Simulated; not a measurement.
# O6Sr2CuTe, r2SCAN: a self-consistent calculation at fixed positions

Program: an electronic-structure code (development build), plane waves with its own PAW datasets. The cell is strained, with displaced atoms. It was generated, and needn't be a real material.

## Input

Lengths are in Å, energies in eV and positions fractional. Keys for the starting density, mixing and convergence are left out.

```yaml
crystal:
  lattice:
    - [-0.041694, 5.375099, -0.029834]
    - [5.342801, -0.041694, 0.034128]
    - [2.623952, 2.689958, -4.175872]
  atoms:
    - { symbol: O, position: [0.19853, 0.285713, 0.039324] }
    - { symbol: O, position: [0.315, 0.837464, 0.993476] }
    - { symbol: O, position: [0.778842, 0.695555, 0.002555] }
    - { symbol: O, position: [0.671541, 0.214186, 0.995683] }
    - { symbol: O, position: [0.299149, 0.278352, 0.450896] }
    - { symbol: O, position: [0.743189, 0.735063, 0.546627] }
    - { symbol: Sr, position: [0.731707, 0.276881, 0.506368] }
    - { symbol: Sr, position: [0.230043, 0.747124, 0.520338] }
    - { symbol: Cu, position: [0.948849, 0.990861, 0.99268] }
    - { symbol: Te, position: [0.488257, 0.501379, 0.026452] }
kpoints:
  mp_grid: { grid: [4, 4, 4], shift: [0.5, 0.5, 0.5] }
magnetization:
  spin_polarized: false
scf:
  occupations: { method: gaussian, width: 0.017 }
  lower_state_search: "off"
hamiltonian:
  pseudopotentials: { kind: paw }
  xc: r2scan
basis:
  ecutwfc: 500
```

## Result

- Free energy: -24150.1325 eV per cell, -2415.0133 eV per atom (its zero depends on the PAW datasets)
- Energy extrapolated to zero smearing: -24150.1316 eV per cell
- Valence electrons: 91
- k-points at the start of the run: 32
- Spin: not polarised

Electrons near each atom are the smooth valence density's integral over a sphere (radii in Å: O 0.95, Sr 1.40, Cu 1.40, Te 1.40). The spheres may overlap, only waves up to 11 Å⁻¹ are summed, and the values aren't ionic charges.

| Atom | Electrons |
|---|---|
| O 1 | 5.79 |
| O 2 | 5.72 |
| O 3 | 5.99 |
| O 4 | 5.87 |
| O 5 | 5.90 |
| O 6 | 5.74 |
| Sr 7 | 8.15 |
| Sr 8 | 8.09 |
| Cu 9 | 19.03 |
| Te 10 | 16.00 |

Long-wave Fourier components of the smooth valence density, as the integral over the cell of the density times exp(-iG·r), in electrons:

| h k l | d, Å | Re | Im |
|---|---|---|---|
| 1 0 1 | 4.543 | -0.42 | 6.65 |
| 0 1 0 | 4.527 | 2.91 | 0.36 |
| 1 0 0 | 4.498 | 0.01 | 4.62 |
| 0 1 1 | 4.475 | 3.42 | 3.43 |
| 0 0 1 | 4.178 | 25.6 | -1.17 |
| 1 -1 0 | 3.818 | 23.4 | -0.19 |
| 1 1 1 | 3.760 | 20.1 | 3.60 |
| 1 -1 1 | 2.842 | 21.6 | 2.24 |
| 1 1 0 | 2.796 | 19.0 | 5.78 |
| 1 -1 -1 | 2.795 | 20.3 | 7.84 |
| 1 1 2 | 2.793 | 18.5 | 5.25 |
| 2 0 1 | 2.687 | 22.0 | 7.03 |
| 0 2 1 | 2.671 | 25.5 | 0.00 |
| 1 0 2 | 2.484 | 4.09 | 6.55 |

This state isn't known to be the ground state.
